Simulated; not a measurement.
# Al4B4Sn4, PBE with spin-orbit coupling: a self-consistent calculation at fixed positions

Program: an electronic-structure code (development build), plane waves with its own PAW datasets. The cell is a known structure type with other elements put in, at an estimated volume. It was generated, and needn't be a real material.

## Input

Lengths are in Å, energies in eV and positions fractional. Keys for the starting density, mixing and convergence are left out.

```yaml
crystal:
  lattice:
    - [6.925173, 0.0, 0.0]
    - [0.0, 4.105764, 0.0]
    - [0.0, 0.0, 7.70051]
  atoms:
    - { symbol: Al, position: [0.648, 0.25, 0.061] }
    - { symbol: Al, position: [0.852, 0.75, 0.561] }
    - { symbol: Al, position: [0.148, 0.25, 0.439] }
    - { symbol: Al, position: [0.352, 0.75, 0.939] }
    - { symbol: B, position: [0.518, 0.25, 0.683] }
    - { symbol: B, position: [0.982, 0.75, 0.183] }
    - { symbol: B, position: [0.018, 0.25, 0.817] }
    - { symbol: B, position: [0.482, 0.75, 0.317] }
    - { symbol: Sn, position: [0.268, 0.25, 0.114] }
    - { symbol: Sn, position: [0.232, 0.75, 0.614] }
    - { symbol: Sn, position: [0.768, 0.25, 0.386] }
    - { symbol: Sn, position: [0.732, 0.75, 0.886] }
kpoints:
  mp_grid: { grid: [3, 5, 3], shift: [0.0, 0.5, 0.5] }
magnetization:
  noncollinear: true
  spin_orbit: true
scf:
  occupations: { method: fermi_dirac }
hamiltonian:
  pseudopotentials: { kind: paw_fr }
  xc: pbe
basis:
  ecutwfc: 420
```

## Result

- Free energy: -26862.5087 eV per cell, -2238.5424 eV per atom (its zero depends on the PAW datasets)
- Energy extrapolated to zero smearing: -26862.4321 eV per cell
- Valence electrons: 80
- k-points at the start of the run: 12
- Spin: spinor wavefunctions, with every site's spin moment under 0.01 μB

Electrons near each atom are the smooth valence density's integral over a sphere (radii in Å: Al 1.40, B 1.15, Sn 1.40). The spheres may overlap, only waves up to 11 Å⁻¹ are summed, and the values aren't ionic charges.

| Atom | Electrons |
|---|---|
| Al 1 | 2.23 |
| Al 2 | 2.23 |
| Al 3 | 2.23 |
| Al 4 | 2.23 |
| B 5 | 2.10 |
| B 6 | 2.10 |
| B 7 | 2.10 |
| B 8 | 2.10 |
| Sn 9 | 12.48 |
| Sn 10 | 12.48 |
| Sn 11 | 12.48 |
| Sn 12 | 12.48 |

Long-wave Fourier components of the smooth valence density, as its integral over the cell times exp(-iG·r), in electrons:

| h k l | d, Å | Re | Im |
|---|---|---|---|
| 1 0 1 | 5.149 | -4.00 | 0.00 |
| 1 0 -1 | 5.149 | -4.00 | 0.00 |
| 0 0 2 | 3.850 | 3.77 | 0.00 |
| 0 1 1 | 3.623 | -20.0 | 0.00 |
| 0 1 -1 | 3.623 | 20.0 | 0.00 |
| 2 0 0 | 3.463 | -30.4 | 0.00 |
| 1 0 2 | 3.365 | -33.1 | 0.00 |
| 1 0 -2 | 3.365 | 33.1 | 0.00 |
| 1 1 1 | 3.210 | -24.2 | 0.00 |
| 1 1 -1 | 3.210 | -24.2 | 0.00 |
| 1 -1 1 | 3.210 | 24.2 | 0.00 |
| 1 -1 -1 | 3.210 | 24.2 | 0.00 |
| 2 0 1 | 3.158 | 5.28 | 0.00 |
| 2 0 -1 | 3.158 | -5.28 | 0.00 |

This state isn't known to be the ground state.
